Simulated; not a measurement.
# CoTiO3, revPBE0: a self-consistent calculation at fixed positions

Program: an electronic-structure code (development build), plane waves with its own PAW datasets. The cell is a known structure type with other elements put in, at an estimated volume. It was generated, and needn't be a real material.

## Input

Lengths are in Å, energies in eV and positions fractional. Keys for the starting density, mixing and convergence are left out.

```yaml
crystal:
  lattice:
    - [3.410688, 0.0, 0.0]
    - [0.0, 3.410688, 0.0]
    - [0.0, 0.0, 3.410688]
  atoms:
    - { symbol: Co, position: [0.0, 0.0, 0.0], spin: 3.0 }
    - { symbol: Ti, position: [0.5, 0.5, 0.5], spin: 1.0 }
    - { symbol: O, position: [0.0, 0.0, 0.5], spin: 0.0 }
    - { symbol: O, position: [0.5, 0.0, 0.0], spin: 0.0 }
    - { symbol: O, position: [0.0, 0.5, 0.0], spin: 0.0 }
kpoints:
  mp_grid: { grid: [5, 5, 5], shift: [0, 0, 0] }
magnetization:
  spin_polarized: true
scf:
  occupations: { method: fermi_dirac, width: 0.0104 }
hamiltonian:
  pseudopotentials: { kind: paw }
  xc: revpbe0
basis:
  ecutwfc: 420
```

## Result

- Free energy: -9331.1697 eV per cell, -1866.2339 eV per atom (its zero depends on the PAW datasets)
- Energy extrapolated to zero smearing: -9331.1697 eV per cell
- Valence electrons: 47
- k-points at the start of the run: 10
- Spin: collinear
- Total spin moment of the cell: about 1.0 μB

Electrons near each atom are the smooth valence density's integral over a sphere (radii in Å: Co 1.39, Ti 1.40, O 0.95). The spheres may overlap, only waves up to 11 Å⁻¹ are summed, and the values aren't ionic charges. The spin moments are the program's own, from other spheres that don't overlap.

| Atom | Electrons | Spin moment, μB |
|---|---|---|
| Co 1 | 21.08 | 0.00 |
| Ti 2 | 10.45 | 0.87 |
| O 3 | 5.99 | -0.02 |
| O 4 | 6.00 | 0.01 |
| O 5 | 6.00 | 0.01 |

Long-wave Fourier components of the smooth valence density, as the integral over the cell of the density times exp(-iG·r), in electrons:

| h k l | d, Å | Re | Im |
|---|---|---|---|
| 0 0 1 | 3.411 | 10.1 | 0.00 |
| 0 1 0 | 3.411 | 10.2 | 0.00 |
| 1 0 0 | 3.411 | 10.2 | 0.00 |
| 0 1 1 | 2.412 | 13.1 | 0.00 |
| 0 1 -1 | 2.412 | 13.1 | 0.00 |
| 1 0 1 | 2.412 | 13.1 | 0.00 |
| 1 0 -1 | 2.412 | 13.1 | 0.00 |
| 1 1 0 | 2.412 | 13.0 | 0.00 |
| 1 -1 0 | 2.412 | 13.0 | 0.00 |
| 1 1 1 | 1.969 | -4.28 | 0.00 |
| 1 1 -1 | 1.969 | -4.28 | 0.00 |
| 1 -1 1 | 1.969 | -4.28 | 0.00 |
| 1 -1 -1 | 1.969 | -4.28 | 0.00 |
| 0 0 2 | 1.705 | 19.4 | 0.00 |

This state isn't known to be the ground state. A hybrid can settle in a wrong state on a partly filled d or f shell, so these values are doubtful.
